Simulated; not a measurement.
# ZrBaO3, r2SCAN: a self-consistent calculation at fixed positions

Program: an electronic-structure code (development build), plane waves with its own PAW datasets. The cell is strained, with displaced atoms. It was generated, and needn't be a real material.

## Input

Lengths are in Å, energies in eV and positions fractional. Keys for the starting density, mixing and convergence are left out.

```yaml
crystal:
  lattice:
    - [4.349502, -0.08685, -0.035179]
    - [-0.08685, 4.292472, -0.027625]
    - [-0.035179, -0.027625, 4.197116]
  atoms:
    - { symbol: Zr, position: [0.980503, 0.99847, 0.02218] }
    - { symbol: Ba, position: [0.503161, 0.482971, 0.523134] }
    - { symbol: O, position: [0.442227, 0.986293, 0.963836] }
    - { symbol: O, position: [0.003135, 0.562716, 0.028183] }
    - { symbol: O, position: [0.009091, 0.024509, 0.481782] }
kpoints:
  mp_grid: { grid: [4, 4, 4], shift: [0.0, 0.0, 0.0] }
magnetization:
  spin_polarized: false
scf:
  occupations: { method: fermi_dirac }
  lower_state_search: "off"
hamiltonian:
  pseudopotentials: { kind: paw }
  xc: r2scan
basis:
  ecutwfc: 500
```

## Result

- Free energy: -11874.3741 eV per cell, -2374.8748 eV per atom (its zero depends on the PAW datasets)
- Energy extrapolated to zero smearing: -11874.3741 eV per cell
- Valence electrons: 40
- k-points at the start of the run: 36
- Spin: not polarised

Electrons near each atom are the smooth valence density's integral over a sphere (radii in Å: Zr 1.40, Ba 1.40, O 0.95). The spheres may overlap, only waves up to 11 Å⁻¹ are summed, and the values aren't ionic charges.

| Atom | Electrons |
|---|---|
| Zr 1 | 10.63 |
| Ba 2 | 7.33 |
| O 3 | 5.72 |
| O 4 | 5.78 |
| O 5 | 5.77 |

Long-wave Fourier components of the smooth valence density, as its integral over the cell times exp(-iG·r), in electrons:

| h k l | d, Å | Re | Im |
|---|---|---|---|
| 1 0 0 | 4.346 | 8.08 | -1.26 |
| 0 1 0 | 4.290 | 8.17 | 1.21 |
| 0 0 1 | 4.196 | 7.54 | -0.66 |
| 1 -1 0 | 3.117 | 5.46 | -2.37 |
| 1 0 -1 | 3.045 | 4.63 | 2.89 |
| 0 1 -1 | 3.020 | 4.81 | 3.35 |
| 1 0 1 | 2.994 | 5.31 | -4.41 |
| 1 1 0 | 2.993 | 5.33 | -0.04 |
| 0 1 1 | 2.980 | 5.07 | 3.19 |
| 1 -1 -1 | 2.505 | -9.10 | -1.10 |
| 1 -1 1 | 2.499 | -8.75 | -3.09 |
| 1 1 -1 | 2.462 | -9.04 | 2.07 |
| 1 1 1 | 2.413 | -7.61 | 0.20 |
| 2 0 0 | 2.173 | 14.4 | 2.64 |

This state isn't known to be the ground state.
